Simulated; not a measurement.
# Ga2Ru4Ce2, a composed functional: a self-consistent calculation at fixed positions

Program: an electronic-structure code (development build), plane waves with its own PAW datasets. The cell is a known structure type with other elements put in, at an estimated volume. It was generated, and needn't be a real material.

## Input

Lengths are in Å, energies in eV and positions fractional. Keys for the starting density, mixing and convergence are left out.

```yaml
crystal:
  lattice:
    - [5.170718, 0.0, 0.0]
    - [0.0, 4.163556, 0.0]
    - [0.0, 0.0, 7.064554]
  atoms:
    - { symbol: Ga, position: [0.25, 0.0, 0.882] }
    - { symbol: Ga, position: [0.75, 0.0, 0.118] }
    - { symbol: Ru, position: [0.0, 0.5, 0.0] }
    - { symbol: Ru, position: [0.5, 0.5, 0.0] }
    - { symbol: Ru, position: [0.25, 0.5, 0.685] }
    - { symbol: Ru, position: [0.75, 0.5, 0.315] }
    - { symbol: Ce, position: [0.25, 0.0, 0.317] }
    - { symbol: Ce, position: [0.75, 0.0, 0.683] }
kpoints:
  mp_grid: { grid: [4, 4, 3], shift: [0.0, 0.5, 0.5] }
magnetization:
  spin_polarized: false
scf:
  occupations: { method: fermi_dirac, width: 0.0197 }
  lower_state_search: "off"
hamiltonian:
  pseudopotentials: { kind: paw }
  xc:
    exchange: { pbe: { weight: 1.0, kappa: 0.472, mu: 0.2703 } }
    correlation: { pbe: { weight: 1.0, beta: 0.0363 } }
basis:
  ecutwfc: 420
```

## Result

- Free energy: -44517.5223 eV per cell, -5564.6903 eV per atom (its zero depends on the PAW datasets)
- Energy extrapolated to zero smearing: -44517.5170 eV per cell
- Valence electrons: 114
- k-points at the start of the run: 12
- Spin: not polarised

Electrons near each atom are the smooth valence density's integral over a sphere (radii in Å: Ga 1.40, Ru 1.40, Ce 1.40). The spheres may overlap, only waves up to 11 Å⁻¹ are summed, and the values aren't ionic charges.

| Atom | Electrons |
|---|---|
| Ga 1 | 12.60 |
| Ga 2 | 12.60 |
| Ru 3 | 15.46 |
| Ru 4 | 15.46 |
| Ru 5 | 15.19 |
| Ru 6 | 15.19 |
| Ce 7 | 9.33 |
| Ce 8 | 9.33 |

Long-wave Fourier components of the smooth valence density, as its integral over the cell times exp(-iG·r), in electrons:

| h k l | d, Å | Re | Im |
|---|---|---|---|
| 0 0 1 | 7.065 | 27.1 | 0.00 |
| 1 0 1 | 4.173 | 23.8 | 0.00 |
| 1 0 -1 | 4.173 | -23.8 | 0.00 |
| 0 1 0 | 4.164 | -13.7 | 0.00 |
| 0 1 1 | 3.587 | -3.55 | 0.00 |
| 0 1 -1 | 3.587 | -3.55 | 0.00 |
| 0 0 2 | 3.532 | 0.74 | 0.00 |
| 1 1 1 | 2.947 | -13.3 | 0.00 |
| 1 1 -1 | 2.947 | 13.3 | 0.00 |
| 1 -1 1 | 2.947 | -13.3 | 0.00 |
| 1 -1 -1 | 2.947 | 13.3 | 0.00 |
| 1 0 2 | 2.917 | 10.5 | 0.00 |
| 1 0 -2 | 2.917 | -10.5 | 0.00 |
| 0 1 2 | 2.693 | -8.87 | 0.00 |

This state isn't known to be the ground state.
